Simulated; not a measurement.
# LaIn3, a composed functional: a self-consistent calculation at fixed positions

Program: an electronic-structure code (development build), plane waves with its own PAW datasets. The cell is a known structure type with other elements put in, at an estimated volume. It was generated, and needn't be a real material.

## Input

Lengths are in Å, energies in eV and positions fractional. Keys for the starting density, mixing and convergence are left out.

```yaml
crystal:
  lattice:
    - [4.717712, 0.0, 0.0]
    - [0.0, 4.717712, 0.0]
    - [0.0, 0.0, 4.717712]
  atoms:
    - { symbol: La, position: [0.0, 0.0, 0.0] }
    - { symbol: In, position: [0.0, 0.5, 0.5] }
    - { symbol: In, position: [0.5, 0.0, 0.5] }
    - { symbol: In, position: [0.5, 0.5, 0.0] }
kpoints:
  mp_grid: { grid: [4, 4, 4], shift: [0.5, 0.5, 0.5] }
magnetization:
  spin_polarized: false
scf:
  occupations: { method: fermi_dirac }
  lower_state_search: "off"
hamiltonian:
  pseudopotentials: { kind: paw }
  xc:
    exchange: { pbe: { weight: 1.0, kappa: 0.787, mu: 0.2588 } }
    correlation: lyp
basis:
  ecutwfc: 420
```

## Result

- Free energy: -23161.1518 eV per cell, -5790.2879 eV per atom (its zero depends on the PAW datasets)
- Energy extrapolated to zero smearing: -23161.1032 eV per cell
- Valence electrons: 50
- k-points at the start of the run: 4
- Spin: not polarised

Electrons near each atom are the smooth valence density's integral over a sphere (radii in Å: La 1.40, In 1.40). The spheres may overlap, only waves up to 11 Å⁻¹ are summed, and the values aren't ionic charges.

| Atom | Electrons |
|---|---|
| La 1 | 8.32 |
| In 2 | 11.51 |
| In 3 | 11.51 |
| In 4 | 11.51 |

Long-wave Fourier components of the smooth valence density, as its integral over the cell times exp(-iG·r), in electrons:

| h k l | d, Å | Re | Im |
|---|---|---|---|
| 0 0 1 | 4.718 | -3.11 | 0.00 |
| 0 1 0 | 4.718 | -3.11 | 0.00 |
| 1 0 0 | 4.718 | -3.11 | 0.00 |
| 0 1 1 | 3.336 | -3.61 | 0.00 |
| 0 1 -1 | 3.336 | -3.61 | 0.00 |
| 1 0 1 | 3.336 | -3.61 | 0.00 |
| 1 0 -1 | 3.336 | -3.61 | 0.00 |
| 1 1 0 | 3.336 | -3.61 | 0.00 |
| 1 -1 0 | 3.336 | -3.61 | 0.00 |
| 1 1 1 | 2.724 | 24.0 | 0.00 |
| 1 1 -1 | 2.724 | 24.0 | 0.00 |
| 1 -1 1 | 2.724 | 24.0 | 0.00 |
| 1 -1 -1 | 2.724 | 24.0 | 0.00 |
| 0 0 2 | 2.359 | 20.0 | 0.00 |

This state isn't known to be the ground state.
